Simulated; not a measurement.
# Ag6Y6Ge6, PBE: a self-consistent calculation at fixed positions

Program: an electronic-structure code (development build), plane waves with its own PAW datasets. The cell is a slab in vacuum. It was generated, and needn't be a real material.

## Input

Lengths are in Å, energies in eV and positions fractional. Keys for the starting density, mixing and convergence are left out.

```yaml
crystal:
  lattice:
    - [4.312557, 0.0, 0.0]
    - [0.087573, -7.851213, 0.0]
    - [0.0, 0.0, 24.135698]
  atoms:
    - { symbol: Ag, position: [0.066946, 0.233196, 0.129536] }
    - { symbol: Ag, position: [0.545872, 0.215327, 0.287377] }
    - { symbol: Ag, position: [0.018651, 0.190932, 0.438658] }
    - { symbol: Ag, position: [0.589658, 0.746543, 0.075815] }
    - { symbol: Ag, position: [0.049349, 0.729858, 0.230479] }
    - { symbol: Ag, position: [0.523973, 0.7112, 0.385458] }
    - { symbol: "Y", position: [0.080222, 0.006752, 0.025008] }
    - { symbol: "Y", position: [0.569422, 0.971958, 0.180972] }
    - { symbol: "Y", position: [0.045344, 0.964452, 0.3356] }
    - { symbol: "Y", position: [0.082829, 0.502502, 0.026923] }
    - { symbol: "Y", position: [0.553996, 0.477298, 0.180793] }
    - { symbol: "Y", position: [0.050186, 0.470376, 0.338968] }
    - { symbol: Ge, position: [0.050434, 0.750419, 0.127748] }
    - { symbol: Ge, position: [0.560199, 0.735717, 0.28811] }
    - { symbol: Ge, position: [0.027811, 0.696398, 0.43863] }
    - { symbol: Ge, position: [0.595527, 0.242842, 0.074797] }
    - { symbol: Ge, position: [0.070672, 0.226702, 0.230536] }
    - { symbol: Ge, position: [0.539699, 0.198078, 0.385451] }
kpoints:
  mp_grid: { grid: [4, 3, 1], shift: [0.5, 0.0, 0.0] }
magnetization:
  spin_polarized: false
scf:
  occupations: { method: fermi_dirac }
  lower_state_search: "off"
hamiltonian:
  pseudopotentials: { kind: paw }
  xc: pbe
basis:
  ecutwfc: 420
```

## Result

- Free energy: -94408.4061 eV per cell, -5244.9115 eV per atom (its zero depends on the PAW datasets)
- Energy extrapolated to zero smearing: -94408.1995 eV per cell
- Valence electrons: 264
- k-points at the start of the run: 6
- Spin: not polarised

Electrons near each atom are the smooth valence density's integral over a sphere (radii in Å: Ag 1.40, Y 1.40, Ge 1.40). The spheres may overlap, only waves up to 11 Å⁻¹ are summed, and the values aren't ionic charges.

| Atom | Electrons |
|---|---|
| Ag 1 | 18.37 |
| Ag 2 | 18.36 |
| Ag 3 | 18.07 |
| Ag 4 | 18.25 |
| Ag 5 | 18.34 |
| Ag 6 | 18.35 |
| Y 7 | 8.74 |
| Y 8 | 8.83 |
| Y 9 | 8.87 |
| Y 10 | 8.72 |
| Y 11 | 8.78 |
| Y 12 | 8.81 |
| Ge 13 | 13.21 |
| Ge 14 | 13.20 |
| Ge 15 | 12.78 |
| Ge 16 | 13.04 |
| Ge 17 | 13.15 |
| Ge 18 | 13.13 |

Long-wave Fourier components of the smooth valence density, as its integral over the cell times exp(-iG·r), in electrons:

| h k l | d, Å | Re | Im |
|---|---|---|---|
| 0 0 1 | 24.136 | 12.2 | -179 |
| 0 0 2 | 12.068 | -18.5 | -1.24 |
| 0 0 3 | 8.045 | 12.6 | -58.3 |
| 0 1 0 | 7.851 | 6.34 | 1.64 |
| 0 1 1 | 7.466 | 0.53 | -1.81 |
| 0 1 -1 | 7.466 | -2.22 | 6.93 |
| 0 1 2 | 6.581 | -0.45 | 0.18 |
| 0 1 -2 | 6.581 | -1.15 | -1.03 |
| 0 0 4 | 6.034 | -22.5 | -6.01 |
| 0 1 3 | 5.619 | 0.63 | 3.12 |
| 0 1 -3 | 5.619 | -1.13 | 4.42 |
| 0 0 5 | 4.827 | 5.23 | -33.3 |
| 0 1 4 | 4.784 | 2.78 | -1.15 |
| 0 1 -4 | 4.784 | -2.13 | -0.64 |

This state isn't known to be the ground state.
